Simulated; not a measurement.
# Mo4Te8, PBE: a self-consistent calculation at fixed positions

Program: an electronic-structure code (development build), plane waves with its own PAW datasets. The cell is a known structure type with other elements put in, at an estimated volume. It was generated, and needn't be a real material.

## Input

Lengths are in Å, energies in eV and positions fractional. Keys for the starting density, mixing and convergence are left out.

```yaml
crystal:
  lattice:
    - [6.202261, 0.0, 0.0]
    - [0.0, 3.451625, 0.0]
    - [0.0, 0.0, 13.891407]
  atoms:
    - { symbol: Mo, position: [0.5414, 0.0, 0.9851] }
    - { symbol: Mo, position: [0.4586, 0.5, 0.4851] }
    - { symbol: Mo, position: [0.9005, 0.5, 0.0] }
    - { symbol: Mo, position: [0.0995, 0.0, 0.5] }
    - { symbol: Te, position: [0.2941, 0.5, 0.0965] }
    - { symbol: Te, position: [0.7059, 0.0, 0.5965] }
    - { symbol: Te, position: [0.3559, 0.0, 0.3449] }
    - { symbol: Te, position: [0.6441, 0.5, 0.8449] }
    - { symbol: Te, position: [0.8517, 0.5, 0.3893] }
    - { symbol: Te, position: [0.1483, 0.0, 0.8893] }
    - { symbol: Te, position: [0.8002, 0.0, 0.14] }
    - { symbol: Te, position: [0.1998, 0.5, 0.64] }
kpoints:
  mp_grid: { grid: [3, 5, 2], shift: [0.5, 0.0, 0.0] }
magnetization:
  spin_polarized: false
scf:
  occupations: { method: fermi_dirac, width: 0.0614 }
  lower_state_search: "off"
hamiltonian:
  pseudopotentials: { kind: paw }
  xc: pbe
basis:
  ecutwfc: 420
```

## Result

- Free energy: -75666.4220 eV per cell, -6305.5352 eV per atom (its zero depends on the PAW datasets)
- Energy extrapolated to zero smearing: -75666.3983 eV per cell
- Valence electrons: 184
- k-points at the start of the run: 12
- Spin: not polarised

Electrons near each atom are the smooth valence density's integral over a sphere (radii in Å: Mo 1.40, Te 1.40). The spheres may overlap, only waves up to 11 Å⁻¹ are summed, and the values aren't ionic charges.

| Atom | Electrons |
|---|---|
| Mo 1 | 12.80 |
| Mo 2 | 12.80 |
| Mo 3 | 12.81 |
| Mo 4 | 12.81 |
| Te 5 | 14.18 |
| Te 6 | 14.18 |
| Te 7 | 14.24 |
| Te 8 | 14.24 |
| Te 9 | 14.18 |
| Te 10 | 14.18 |
| Te 11 | 14.24 |
| Te 12 | 14.24 |

Long-wave Fourier components of the smooth valence density, as its integral over the cell times exp(-iG·r), in electrons:

| h k l | d, Å | Re | Im |
|---|---|---|---|
| 0 0 2 | 6.946 | 48.3 | 4.45 |
| 1 0 0 | 6.202 | -3.29 | 0.00 |
| 1 0 1 | 5.663 | 0.71 | 9.94 |
| 1 0 -1 | 5.663 | -0.71 | 9.94 |
| 1 0 2 | 4.626 | 1.50 | -4.68 |
| 1 0 -2 | 4.626 | 1.50 | 4.68 |
| 1 0 3 | 3.711 | -0.14 | -5.73 |
| 1 0 -3 | 3.711 | 0.14 | -5.73 |
| 0 0 4 | 3.473 | -36.3 | -6.65 |
| 0 1 1 | 3.350 | 0.37 | -6.26 |
| 0 1 -1 | 3.350 | 0.37 | 6.26 |
| 2 0 0 | 3.101 | -23.3 | 0.00 |
| 1 0 4 | 3.030 | -4.95 | 11.9 |
| 1 0 -4 | 3.030 | -4.95 | -11.9 |

This state isn't known to be the ground state.
